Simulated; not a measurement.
# Ti2O4, CAM-B3LYP: a self-consistent calculation at fixed positions

Program: an electronic-structure code (development build), plane waves with its own PAW datasets. The cell is strained, with displaced atoms. It was generated, and needn't be a real material.

## Input

Lengths are in Å, energies in eV and positions fractional. Keys for the starting density, mixing and convergence are left out.

```yaml
crystal:
  lattice:
    - [-1.8853091, 1.92641214, 4.7449426]
    - [1.98292045, -2.08569156, 4.84705061]
    - [1.80160058, 2.00198304, -4.8082524]
  atoms:
    - { symbol: Ti, position: [0.00350978, 0.01406791, 0.02184241], spin: 1.0 }
    - { symbol: Ti, position: [0.75030426, 0.24548353, 0.50727776], spin: 1.0 }
    - { symbol: O, position: [0.19718679, 0.19188635, 0.03427491] }
    - { symbol: O, position: [0.92846905, 0.42317233, 0.49843517] }
    - { symbol: O, position: [0.57769002, 0.07654681, 0.51760684] }
    - { symbol: O, position: [0.82642455, 0.82893092, 0.00437782] }
kpoints:
  mp_grid: { grid: [3, 3, 4], shift: [0, 0, 0] }
magnetization:
  spin_polarized: true
scf:
  occupations: { method: gaussian, width: 0.0373 }
hamiltonian:
  pseudopotentials: { kind: paw }
  xc: cam_b3lyp
basis:
  ecutwfc: 420
```

## Result

The hybrid ran on the mesh above. Its free energy and density were then corrected to a 5×5×7 mesh, by adding the change that a BLYP run showed between the two meshes.

- Free energy: -7292.0462 eV per cell, -1215.3410 eV per atom (its zero depends on the PAW datasets)
- Valence electrons: 48
- k-points at the start of the run: 19
- Spin: collinear, with every site's spin moment under 0.01 μB

Electrons near each atom are the smooth valence density's integral over a sphere (radii in Å: Ti 1.40, O 0.95). The spheres may overlap, only waves up to 11 Å⁻¹ are summed, and the values aren't ionic charges.

| Atom | Electrons |
|---|---|
| Ti 1 | 12.86 |
| Ti 2 | 12.55 |
| O 3 | 5.90 |
| O 4 | 5.92 |
| O 5 | 5.92 |
| O 6 | 5.97 |

Long-wave Fourier components of the smooth valence density, as its integral over the cell times exp(-iG·r), in electrons:

| h k l | d, Å | Re | Im |
|---|---|---|---|
| 1 1 -1 | 4.793 | 0.39 | -0.08 |
| 0 1 -1 | 3.673 | 12.4 | 12.9 |
| 1 0 0 | 3.591 | 12.0 | 12.0 |
| 0 1 0 | 3.541 | 12.3 | -13.5 |
| 1 0 -1 | 3.495 | 13.0 | -10.7 |
| 1 -1 0 | 2.783 | 0.00 | 0.75 |
| 0 0 1 | 2.666 | -0.12 | -1.22 |
| 1 2 -2 | 2.518 | -1.66 | 1.88 |
| 1 2 -1 | 2.464 | -2.09 | -1.53 |
| 0 2 -1 | 2.446 | 2.59 | 0.16 |
| 2 1 -1 | 2.440 | -1.31 | 2.47 |
| 2 1 -2 | 2.418 | -2.10 | -1.04 |
| 2 2 -2 | 2.397 | 7.60 | 1.11 |
| 2 0 -1 | 2.369 | 2.05 | 0.86 |

This state isn't known to be the ground state. A hybrid can settle in a wrong state on a partly filled d or f shell, so these values are doubtful.
